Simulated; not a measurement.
# Pt4Hg2Se6, a composed functional: a self-consistent calculation at fixed positions

Program: an electronic-structure code (development build), plane waves with its own PAW datasets. The cell is a known structure type with other elements put in, at an estimated volume, with no exact symmetry. It was generated, and needn't be a real material.

## Input

Lengths are in Å, energies in eV and positions fractional. Keys for the starting density, mixing and convergence are left out.

```yaml
crystal:
  lattice:
    - [7.32313355, -0.16503245, -0.0056366]
    - [-0.16503245, 7.25924809, 0.10276401]
    - [-0.00406255, 0.07406232, 5.23565776]
  atoms:
    - { symbol: Pt, position: [0.010128, 0.006211, 0.008611] }
    - { symbol: Pt, position: [0.479317, 0.998935, 0.968196] }
    - { symbol: Pt, position: [0.993583, 0.509742, 0.008688] }
    - { symbol: Pt, position: [0.517869, 0.516286, 0.010018] }
    - { symbol: Hg, position: [0.333319, 0.636752, 0.395072] }
    - { symbol: Hg, position: [0.691443, 0.347238, 0.620427] }
    - { symbol: Se, position: [0.831491, 0.194401, 0.245722] }
    - { symbol: Se, position: [0.815195, 0.656065, 0.234912] }
    - { symbol: Se, position: [0.361736, 0.199148, 0.24439] }
    - { symbol: Se, position: [0.17296, 0.809433, 0.787944] }
    - { symbol: Se, position: [0.658858, 0.836344, 0.729152] }
    - { symbol: Se, position: [0.18325, 0.346117, 0.708363] }
kpoints:
  mp_grid: { grid: [3, 3, 4], shift: [0.0, 0.0, 0.5] }
magnetization:
  spin_polarized: false
scf:
  occupations: { method: fermi_dirac, width: 0.0864 }
  lower_state_search: "off"
hamiltonian:
  pseudopotentials: { kind: paw }
  xc: { exchange: { rpw86: 0.51, rpbe: 0.49 }, correlation: pbe }
basis:
  ecutwfc: 420
```

## Result

- Free energy: -110933.4270 eV per cell, -9244.4523 eV per atom (its zero depends on the PAW datasets)
- Energy extrapolated to zero smearing: -110933.3314 eV per cell
- Valence electrons: 208
- k-points at the start of the run: 18
- Spin: not polarised

Electrons near each atom are the smooth valence density's integral over a sphere (radii in Å: Pt 1.40, Hg 1.40, Se 1.40). The spheres may overlap, only waves up to 11 Å⁻¹ are summed, and the values aren't ionic charges.

| Atom | Electrons |
|---|---|
| Pt 1 | 17.03 |
| Pt 2 | 17.12 |
| Pt 3 | 17.20 |
| Pt 4 | 16.78 |
| Hg 5 | 18.55 |
| Hg 6 | 18.57 |
| Se 7 | 15.09 |
| Se 8 | 15.34 |
| Se 9 | 15.02 |
| Se 10 | 15.14 |
| Se 11 | 15.10 |
| Se 12 | 14.88 |

Long-wave Fourier components of the smooth valence density, as the integral over the cell of the density times exp(-iG·r), in electrons:

| h k l | d, Å | Re | Im |
|---|---|---|---|
| 1 0 0 | 7.317 | -7.04 | 1.54 |
| 0 1 0 | 7.252 | -16.1 | -0.41 |
| 1 -1 0 | 5.271 | -4.80 | -1.08 |
| 0 0 1 | 5.234 | 34.3 | 0.76 |
| 1 1 0 | 5.038 | 6.03 | -3.25 |
| 0 1 1 | 4.302 | 6.09 | 12.7 |
| 1 0 -1 | 4.258 | 4.79 | 1.16 |
| 1 0 1 | 4.256 | 19.0 | -1.92 |
| 0 1 -1 | 4.188 | 25.9 | -0.30 |
| 1 -1 -1 | 3.754 | 12.8 | -5.63 |
| 1 -1 1 | 3.676 | -0.05 | -19.8 |
| 1 1 1 | 3.665 | -13.5 | -8.37 |
| 2 0 0 | 3.659 | -4.51 | 3.75 |
| 0 2 0 | 3.626 | 0.76 | -1.56 |

This state isn't known to be the ground state.
